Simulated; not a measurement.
# As2SrCo2, r2SCAN +U: a self-consistent calculation at fixed positions

Program: an electronic-structure code (development build), plane waves with its own PAW datasets. The cell is a slab in vacuum. It was generated, and needn't be a real material.

## Input

Lengths are in Å, energies in eV and positions fractional. Keys for the starting density, mixing and convergence are left out.

```yaml
crystal:
  lattice:
    - [6.50926, 0.0, 0.0]
    - [-1.250697, -3.687322, 0.0]
    - [0.0, 0.0, 16.512907]
  atoms:
    - { symbol: As, position: [0.386983, 0.680934, 0.107667] }
    - { symbol: As, position: [0.84644, 0.434691, 0.170251] }
    - { symbol: Sr, position: [0.01965, 0.999389, 0.0249] }
    - { symbol: Co, position: [0.659059, 0.808042, 0.191887] }
    - { symbol: Co, position: [0.563019, 0.283534, 0.080071] }
kpoints:
  mp_grid: { grid: [3, 5, 1], shift: [0.5, 0.0, 0.0] }
magnetization:
  spin_polarized: false
scf:
  occupations: { method: fermi_dirac }
  lower_state_search: "off"
hamiltonian:
  pseudopotentials: { kind: paw }
  xc: r2scan
  hubbard: { projectors: atomic, sites: [{ species: Co, l: d, u_eff: 2.89 }] }
basis:
  ecutwfc: 500
```

## Result

- Free energy: -23541.8448 eV per cell, -4708.3690 eV per atom (its zero depends on the PAW datasets)
- Energy extrapolated to zero smearing: -23541.7612 eV per cell
- Valence electrons: 74
- k-points at the start of the run: 8
- Spin: not polarised

Electrons near each atom are the smooth valence density's integral over a sphere (radii in Å: As 1.40, Sr 1.40, Co 1.39). The spheres may overlap, only waves up to 11 Å⁻¹ are summed, and the values aren't ionic charges.

| Atom | Electrons |
|---|---|
| As 1 | 14.33 |
| As 2 | 14.23 |
| Sr 3 | 7.95 |
| Co 4 | 16.86 |
| Co 5 | 16.85 |

Eigenvalues of the Hubbard occupation matrices (for one spin):

- Co 4 3d: 0.71 0.81 0.84 0.88 0.96
- Co 5 3d: 0.79 0.82 0.84 0.87 0.90

Long-wave Fourier components of the smooth valence density, as its integral over the cell times exp(-iG·r), in electrons:

| h k l | d, Å | Re | Im |
|---|---|---|---|
| 0 0 1 | 16.513 | 48.8 | -47.7 |
| 0 0 2 | 8.257 | 0.32 | -53.1 |
| 1 0 0 | 6.164 | -18.0 | 20.6 |
| 1 0 1 | 5.775 | 6.48 | 20.7 |
| 1 0 -1 | 5.775 | -31.6 | -5.56 |
| 0 0 3 | 5.504 | -24.9 | -22.9 |
| 1 0 2 | 4.939 | 12.8 | 3.72 |
| 1 0 -2 | 4.939 | -14.8 | -32.7 |
| 0 0 4 | 4.128 | -15.4 | 3.21 |
| 1 0 3 | 4.106 | 0.83 | -2.10 |
| 1 0 -3 | 4.106 | 16.6 | -32.7 |
| 1 -1 0 | 3.737 | -1.47 | 1.67 |
| 0 1 0 | 3.687 | -7.55 | 5.10 |
| 1 -1 1 | 3.645 | 4.37 | -0.01 |

This state isn't known to be the ground state.
